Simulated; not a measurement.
# YLiS2, PBE: a self-consistent calculation at fixed positions

Program: an electronic-structure code (development build), plane waves with its own PAW datasets. The cell is a known structure type with other elements put in, then strained and with its atoms displaced. It was generated, and needn't be a real material.

## Input

Lengths are in Å, energies in eV and positions fractional. Keys for the starting density, mixing and convergence are left out.

```yaml
crystal:
  lattice:
    - [3.883751, -0.027404, 0.081222]
    - [-1.965608, 3.364625, -0.08546]
    - [-1.813972, 1.04408, 6.407415]
  atoms:
    - { symbol: "Y", position: [0.537172, 0.543316, 0.509821] }
    - { symbol: Li, position: [0.992116, 0.023436, 0.950527] }
    - { symbol: S, position: [0.254238, 0.693421, 0.75486] }
    - { symbol: S, position: [0.793311, 0.270656, 0.2855] }
kpoints:
  mp_grid: { grid: [5, 5, 3], shift: [0.0, 0.0, 0.5] }
magnetization:
  spin_polarized: false
scf:
  occupations: { method: fermi_dirac }
  lower_state_search: "off"
hamiltonian:
  pseudopotentials: { kind: paw }
  xc: pbe
basis:
  ecutwfc: 420
```

## Result

- Free energy: -5864.5838 eV per cell, -1466.1459 eV per atom (its zero depends on the PAW datasets)
- Energy extrapolated to zero smearing: -5864.5838 eV per cell
- Valence electrons: 26
- k-points at the start of the run: 38
- Spin: not polarised

Electrons near each atom are the smooth valence density's integral over a sphere (radii in Å: Y 1.40, Li 1.40, S 1.32). The spheres may overlap, only waves up to 11 Å⁻¹ are summed, and the values aren't ionic charges.

| Atom | Electrons |
|---|---|
| Y 1 | 8.96 |
| Li 2 | 2.55 |
| S 3 | 5.47 |
| S 4 | 5.42 |

Long-wave Fourier components of the smooth valence density, as the integral over the cell of the density times exp(-iG·r), in electrons:

| h k l | d, Å | Re | Im |
|---|---|---|---|
| 0 0 1 | 6.457 | -7.53 | 1.42 |
| 0 1 0 | 3.316 | -5.26 | 1.12 |
| 1 0 0 | 3.303 | -2.97 | 1.32 |
| 1 -1 -1 | 3.300 | -2.49 | -0.99 |
| 1 -1 0 | 3.240 | 1.64 | 2.23 |
| 0 0 2 | 3.228 | 1.42 | 1.95 |
| 0 1 1 | 3.140 | 1.56 | -1.45 |
| 1 0 -1 | 3.135 | 1.40 | -1.32 |
| 0 1 -1 | 2.789 | 10.8 | -0.64 |
| 1 0 1 | 2.779 | 10.6 | -2.02 |
| 1 -1 -2 | 2.708 | 10.3 | -0.02 |
| 1 -1 1 | 2.611 | -3.00 | 0.94 |
| 0 1 2 | 2.502 | -0.79 | 2.17 |
| 1 0 -2 | 2.501 | -2.43 | -0.41 |

This state isn't known to be the ground state.
